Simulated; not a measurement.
# Pd3Sn3La3, r2SCAN: a self-consistent calculation at fixed positions

Program: an electronic-structure code (development build), plane waves with its own PAW datasets. The cell is a known structure type with other elements put in, at an estimated volume. It was generated, and needn't be a real material.

## Input

Lengths are in Å, energies in eV and positions fractional. Keys for the starting density, mixing and convergence are left out.

```yaml
crystal:
  lattice:
    - [7.565544, 0.0, 0.0]
    - [-3.782772, 6.551955, 0.0]
    - [0.0, 0.0, 4.224838]
  atoms:
    - { symbol: Pd, position: [0.0, 0.0, 0.5] }
    - { symbol: Sn, position: [0.245, 0.0, 0.0] }
    - { symbol: Sn, position: [0.755, 0.755, 0.0] }
    - { symbol: Sn, position: [0.0, 0.245, 0.0] }
    - { symbol: Pd, position: [0.3333, 0.6667, 0.0] }
    - { symbol: Pd, position: [0.6667, 0.3333, 0.0] }
    - { symbol: La, position: [0.585, 0.0, 0.5] }
    - { symbol: La, position: [0.415, 0.415, 0.5] }
    - { symbol: La, position: [0.0, 0.585, 0.5] }
kpoints:
  mp_grid: { grid: [3, 3, 4], shift: [0.0, 0.0, 0.0] }
magnetization:
  spin_polarized: false
scf:
  occupations: { method: fermi_dirac }
  lower_state_search: "off"
hamiltonian:
  pseudopotentials: { kind: paw }
  xc: r2scan
basis:
  ecutwfc: 500
```

## Result

- Free energy: -57875.9920 eV per cell, -6430.6658 eV per atom (its zero depends on the PAW datasets)
- Energy extrapolated to zero smearing: -57875.9231 eV per cell
- Valence electrons: 129
- k-points at the start of the run: 12
- Spin: not polarised

Electrons near each atom are the smooth valence density's integral over a sphere (radii in Å: Pd 1.40, Sn 1.40, La 1.40). The spheres may overlap, only waves up to 11 Å⁻¹ are summed, and the values aren't ionic charges.

| Atom | Electrons |
|---|---|
| Pd 1 | 17.43 |
| Sn 2 | 12.37 |
| Sn 3 | 12.37 |
| Sn 4 | 12.37 |
| Pd 5 | 17.39 |
| Pd 6 | 17.39 |
| La 7 | 8.23 |
| La 8 | 8.22 |
| La 9 | 8.23 |

Long-wave Fourier components of the smooth valence density, as its integral over the cell times exp(-iG·r), in electrons:

| h k l | d, Å | Re | Im |
|---|---|---|---|
| 0 1 0 | 6.552 | 6.83 | 0.00 |
| 1 0 0 | 6.552 | 6.83 | 0.00 |
| 1 -1 0 | 6.552 | 6.81 | 0.00 |
| 0 0 1 | 4.225 | 26.7 | 0.00 |
| 1 1 0 | 3.783 | 24.8 | -8.31 |
| 1 -2 0 | 3.783 | 24.8 | -8.31 |
| 2 -1 0 | 3.783 | 24.8 | 8.31 |
| 0 1 1 | 3.551 | -12.8 | 0.00 |
| 0 1 -1 | 3.551 | -12.8 | 0.00 |
| 1 0 1 | 3.551 | -12.8 | 0.00 |
| 1 0 -1 | 3.551 | -12.8 | 0.00 |
| 1 -1 1 | 3.551 | -12.8 | 0.00 |
| 1 -1 -1 | 3.551 | -12.8 | 0.00 |
| 0 2 0 | 3.276 | 0.10 | 0.00 |

This state isn't known to be the ground state.
